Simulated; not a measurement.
# HoAs2Ru3, PBE: a self-consistent calculation at fixed positions

Program: an electronic-structure code (development build), plane waves with its own PAW datasets. The cell is a known structure type with other elements put in, then strained and with its atoms displaced. It was generated, and needn't be a real material.

## Input

Lengths are in Å, energies in eV and positions fractional. Keys for the starting density, mixing and convergence are left out.

```yaml
crystal:
  lattice:
    - [3.16403, 5.425135, 0.202545]
    - [-3.177915, 5.433152, 0.03239]
    - [0.093918, 0.074868, 3.266098]
  atoms:
    - { symbol: Ho, position: [0.008134, 0.991361, 0.010547] }
    - { symbol: As, position: [0.343887, 0.330982, 0.996677] }
    - { symbol: As, position: [0.653752, 0.673154, 0.001984] }
    - { symbol: Ru, position: [0.502044, 0.503242, 0.497104] }
    - { symbol: Ru, position: [0.502686, 0.006462, 0.489475] }
    - { symbol: Ru, position: [0.006439, 0.481324, 0.487843] }
kpoints:
  mp_grid: { grid: [4, 4, 6], shift: [0.5, 0.0, 0.5] }
magnetization:
  spin_polarized: false
scf:
  occupations: { method: fermi_dirac }
  lower_state_search: "off"
hamiltonian:
  pseudopotentials: { kind: paw }
  xc: pbe
basis:
  ecutwfc: 420
```

## Result

- Free energy: -38666.1173 eV per cell, -6444.3529 eV per atom (its zero depends on the PAW datasets)
- Energy extrapolated to zero smearing: -38665.6946 eV per cell
- Valence electrons: 99
- k-points at the start of the run: 48
- Spin: not polarised

Electrons near each atom are the smooth valence density's integral over a sphere (radii in Å: Ho 1.40, As 1.40, Ru 1.40). The spheres may overlap, only waves up to 11 Å⁻¹ are summed, and the values aren't ionic charges.

| Atom | Electrons |
|---|---|
| Ho 1 | 18.83 |
| As 2 | 14.73 |
| As 3 | 14.65 |
| Ru 4 | 15.34 |
| Ru 5 | 15.28 |
| Ru 6 | 15.17 |

Long-wave Fourier components of the smooth valence density, as its integral over the cell times exp(-iG·r), in electrons:

| h k l | d, Å | Re | Im |
|---|---|---|---|
| 0 1 0 | 5.481 | -8.05 | -0.75 |
| 1 0 0 | 5.460 | -10.4 | -1.18 |
| 1 1 0 | 5.425 | -7.61 | -0.60 |
| 0 0 1 | 3.260 | 4.19 | -2.56 |
| 1 -1 0 | 3.167 | 24.4 | 0.39 |
| 1 2 0 | 3.147 | 24.2 | 3.90 |
| 2 1 0 | 3.135 | 24.2 | -1.27 |
| 1 0 1 | 2.890 | 11.8 | -1.50 |
| 1 1 1 | 2.851 | 13.0 | 0.83 |
| 0 1 -1 | 2.834 | 12.7 | 2.73 |
| 0 1 1 | 2.771 | 12.9 | 1.40 |
| 1 1 -1 | 2.741 | 13.1 | 0.32 |
| 0 2 0 | 2.740 | 28.5 | 2.59 |
| 2 0 0 | 2.730 | 32.0 | -2.65 |

This state isn't known to be the ground state.
